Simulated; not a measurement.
# Mg3NF3Ti6Ag2, a composed functional: a self-consistent calculation at fixed positions

Program: an electronic-structure code (development build), plane waves with its own PAW datasets. The cell is a stack of two films. It was generated, and needn't be a real material.

## Input

Lengths are in Å, energies in eV and positions fractional. Keys for the starting density, mixing and convergence are left out.

```yaml
crystal:
  lattice:
    - [4.229571, 0.027921, -0.073563]
    - [-0.027921, -4.232028, -0.052898]
    - [-0.224869, 0.161701, 13.031621]
  atoms:
    - { symbol: Mg, position: [0.050105, 0.976837, 0.102503] }
    - { symbol: Mg, position: [0.010133, 0.520819, 0.244021] }
    - { symbol: Mg, position: [0.525169, 0.958854, 0.245658] }
    - { symbol: "N", position: [0.017759, 0.996166, 0.272627] }
    - { symbol: F, position: [0.486234, 0.498987, 0.252971] }
    - { symbol: F, position: [0.518633, 0.01363, 0.065991] }
    - { symbol: F, position: [0.992328, 0.492172, 0.075414] }
    - { symbol: Ti, position: [0.353845, 0.146912, 0.572817] }
    - { symbol: Ti, position: [0.388319, 0.143381, 0.859213] }
    - { symbol: Ti, position: [0.854121, 0.584033, 0.578516] }
    - { symbol: Ti, position: [0.936971, 0.64757, 0.897711] }
    - { symbol: Ag, position: [0.873765, 0.146072, 0.430981] }
    - { symbol: Ag, position: [0.846532, 0.163534, 0.732057] }
    - { symbol: Ti, position: [0.324195, 0.657905, 0.430432] }
    - { symbol: Ti, position: [0.383413, 0.686495, 0.738645] }
kpoints:
  mp_grid: { grid: [4, 4, 2], shift: [0.0, 0.0, 0.5] }
magnetization:
  spin_polarized: false
scf:
  occupations: { method: fermi_dirac }
  lower_state_search: "off"
hamiltonian:
  pseudopotentials: { kind: paw }
  xc: { exchange: { pbe: 0.55, rpbe: 0.45 }, correlation: lda }
basis:
  ecutwfc: 420
```

## Result

- Free energy: -39104.5776 eV per cell, -2606.9718 eV per atom (its zero depends on the PAW datasets)
- Energy extrapolated to zero smearing: -39104.3128 eV per cell
- Valence electrons: 166
- k-points at the start of the run: 16
- Spin: not polarised

Electrons near each atom are the smooth valence density's integral over a sphere (radii in Å: Mg 1.40, N 1.02, F 0.96, Ti 1.40, Ag 1.40). The spheres may overlap, only waves up to 11 Å⁻¹ are summed, and the values aren't ionic charges.

| Atom | Electrons |
|---|---|
| Mg 1 | 9.25 |
| Mg 2 | 9.50 |
| Mg 3 | 9.46 |
| N 4 | 4.92 |
| F 5 | 6.80 |
| F 6 | 6.71 |
| F 7 | 6.74 |
| Ti 8 | 10.89 |
| Ti 9 | 10.92 |
| Ti 10 | 10.89 |
| Ti 11 | 10.70 |
| Ag 12 | 18.34 |
| Ag 13 | 18.35 |
| Ti 14 | 10.85 |
| Ti 15 | 10.96 |

Long-wave Fourier components of the smooth valence density, as its integral over the cell times exp(-iG·r), in electrons:

| h k l | d, Å | Re | Im |
|---|---|---|---|
| 0 0 1 | 13.023 | -14.3 | 1.03 |
| 0 0 2 | 6.511 | -14.3 | 0.79 |
| 0 0 3 | 4.341 | -13.2 | -9.64 |
| 0 1 0 | 4.231 | 12.5 | -8.22 |
| 1 0 0 | 4.227 | 15.9 | 5.01 |
| 1 0 -1 | 4.063 | 5.66 | -1.11 |
| 0 1 -1 | 4.054 | -5.62 | 8.92 |
| 0 1 1 | 3.994 | 10.9 | 8.79 |
| 1 0 1 | 3.980 | -2.75 | -9.28 |
| 1 0 -2 | 3.603 | 7.85 | -0.48 |
| 0 1 -2 | 3.589 | -0.31 | 1.12 |
| 0 1 2 | 3.507 | 0.62 | -1.92 |
| 1 0 2 | 3.490 | 9.49 | -4.22 |
| 0 0 4 | 3.256 | 12.2 | -0.38 |

This state isn't known to be the ground state.
